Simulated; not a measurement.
# MnGa15P16, r2SCAN: a self-consistent calculation at fixed positions

Program: an electronic-structure code (development build), plane waves with its own PAW datasets. The cell is a crystal's, with a point defect. It was generated, and needn't be a real material.

## Input

Lengths are in Å, energies in eV and positions fractional. Keys for the starting density, mixing and convergence are left out.

```yaml
crystal:
  lattice:
    - [-5.48591216, 5.48591216, 5.48591216]
    - [5.48591216, -5.48591216, 5.48591216]
    - [5.48591216, 5.48591216, -5.48591216]
  atoms:
    - { symbol: Mn, position: [0.0, 0.0, 0.0], spin: 3.0 }
    - { symbol: Ga, position: [0.0, 0.25, 0.75] }
    - { symbol: Ga, position: [0.0, 0.5, 0.5] }
    - { symbol: Ga, position: [0.0, 0.75, 0.25] }
    - { symbol: Ga, position: [0.25, 0.0, 0.75] }
    - { symbol: Ga, position: [0.25, 0.25, 0.5] }
    - { symbol: Ga, position: [0.25, 0.5, 0.25] }
    - { symbol: Ga, position: [0.25, 0.75, 0.0] }
    - { symbol: Ga, position: [0.5, 0.0, 0.5] }
    - { symbol: Ga, position: [0.5, 0.25, 0.25] }
    - { symbol: Ga, position: [0.5, 0.5, 0.0] }
    - { symbol: Ga, position: [0.5, 0.75, 0.75] }
    - { symbol: Ga, position: [0.75, 0.0, 0.25] }
    - { symbol: Ga, position: [0.75, 0.25, 0.0] }
    - { symbol: Ga, position: [0.75, 0.5, 0.75] }
    - { symbol: Ga, position: [0.75, 0.75, 0.5] }
    - { symbol: P, position: [0.248097546, 0.248097546, 0.248097546] }
    - { symbol: P, position: [0.25, 0.5, 0.0] }
    - { symbol: P, position: [0.25, 0.75, 0.75] }
    - { symbol: P, position: [0.25, 0.0, 0.5] }
    - { symbol: P, position: [0.5, 0.25, 0.0] }
    - { symbol: P, position: [0.5, 0.5, 0.75] }
    - { symbol: P, position: [0.5, 0.75, 0.5] }
    - { symbol: P, position: [0.5, 0.0, 0.25] }
    - { symbol: P, position: [0.75, 0.25, 0.75] }
    - { symbol: P, position: [0.75, 0.5, 0.5] }
    - { symbol: P, position: [0.75, 0.75, 0.25] }
    - { symbol: P, position: [0.751902454, 0.0, 0.0] }
    - { symbol: P, position: [0.0, 0.25, 0.5] }
    - { symbol: P, position: [0.0, 0.5, 0.25] }
    - { symbol: P, position: [0.0, 0.751902454, 0.0] }
    - { symbol: P, position: [0.0, 0.0, 0.751902454] }
kpoints:
  mp_grid: { grid: [3, 3, 3], shift: [0.0, 0.0, 0.0] }
magnetization:
  spin_polarized: true
scf:
  occupations: { method: fermi_dirac }
hamiltonian:
  pseudopotentials: { kind: paw }
  xc: r2scan
basis:
  ecutwfc: 500
total_charge: 1
```

## Result

- Free energy: -72927.0366 eV per cell, -2278.9699 eV per atom (its zero depends on the PAW datasets)
- Energy extrapolated to zero smearing: -72926.9365 eV per cell
- Valence electrons: 289
- k-points at the start of the run: 4
- Spin: collinear

Electrons near each atom are the smooth valence density's integral over a sphere (radii in Å: Mn 1.40, Ga 1.40, P 1.39). The spheres may overlap, only waves up to 11 Å⁻¹ are summed, and the values aren't ionic charges. The spin moments are the program's own, from other spheres that don't overlap.

| Atom | Electrons | Spin moment, μB |
|---|---|---|
| Mn 1 | 14.40 | 3.50 |
| Ga 2 | 12.25 | 0.00 |
| Ga 3 | 12.26 | 0.00 |
| Ga 4 | 12.25 | 0.00 |
| Ga 5 | 12.25 | 0.00 |
| Ga 6 | 12.25 | 0.00 |
| Ga 7 | 12.25 | 0.00 |
| Ga 8 | 12.25 | 0.00 |
| Ga 9 | 12.26 | 0.00 |
| Ga 10 | 12.25 | 0.00 |
| Ga 11 | 12.26 | 0.00 |
| Ga 12 | 12.25 | 0.00 |
| Ga 13 | 12.25 | 0.00 |
| Ga 14 | 12.25 | 0.00 |
| Ga 15 | 12.25 | 0.00 |
| Ga 16 | 12.25 | 0.00 |
| P 17 | 4.63 | -0.08 |
| P 18 | 4.62 | -0.01 |
| P 19 | 4.62 | -0.01 |
| P 20 | 4.62 | -0.01 |
| P 21 | 4.62 | -0.01 |
| P 22 | 4.62 | -0.01 |
| P 23 | 4.62 | -0.01 |
| P 24 | 4.62 | -0.01 |
| P 25 | 4.62 | -0.01 |
| P 26 | 4.62 | -0.01 |
| P 27 | 4.62 | -0.01 |
| P 28 | 4.63 | -0.08 |
| P 29 | 4.62 | -0.01 |
| P 30 | 4.62 | -0.01 |
| P 31 | 4.63 | -0.08 |
| P 32 | 4.63 | -0.08 |

Long-wave Fourier components of the smooth valence density, as its integral over the cell times exp(-iG·r), in electrons:

| h k l | d, Å | Re | Im |
|---|---|---|---|
| 0 0 1 | 7.758 | 1.98 | 0.00 |
| 0 1 0 | 7.758 | 1.98 | 0.00 |
| 0 1 -1 | 7.758 | 1.98 | 0.00 |
| 1 0 0 | 7.758 | 1.98 | 0.00 |
| 1 0 -1 | 7.758 | 1.98 | 0.00 |
| 1 -1 0 | 7.758 | 1.98 | 0.00 |
| 1 1 -1 | 5.486 | 1.94 | 0.00 |
| 1 -1 1 | 5.486 | 1.94 | 0.00 |
| 1 -1 -1 | 5.486 | 1.94 | 0.00 |
| 0 1 1 | 4.479 | 1.72 | -0.10 |
| 0 1 -2 | 4.479 | 1.72 | -0.10 |
| 0 2 -1 | 4.479 | 1.72 | 0.10 |
| 1 0 1 | 4.479 | 1.72 | -0.10 |
| 1 0 -2 | 4.479 | 1.72 | -0.10 |

This state isn't known to be the ground state.
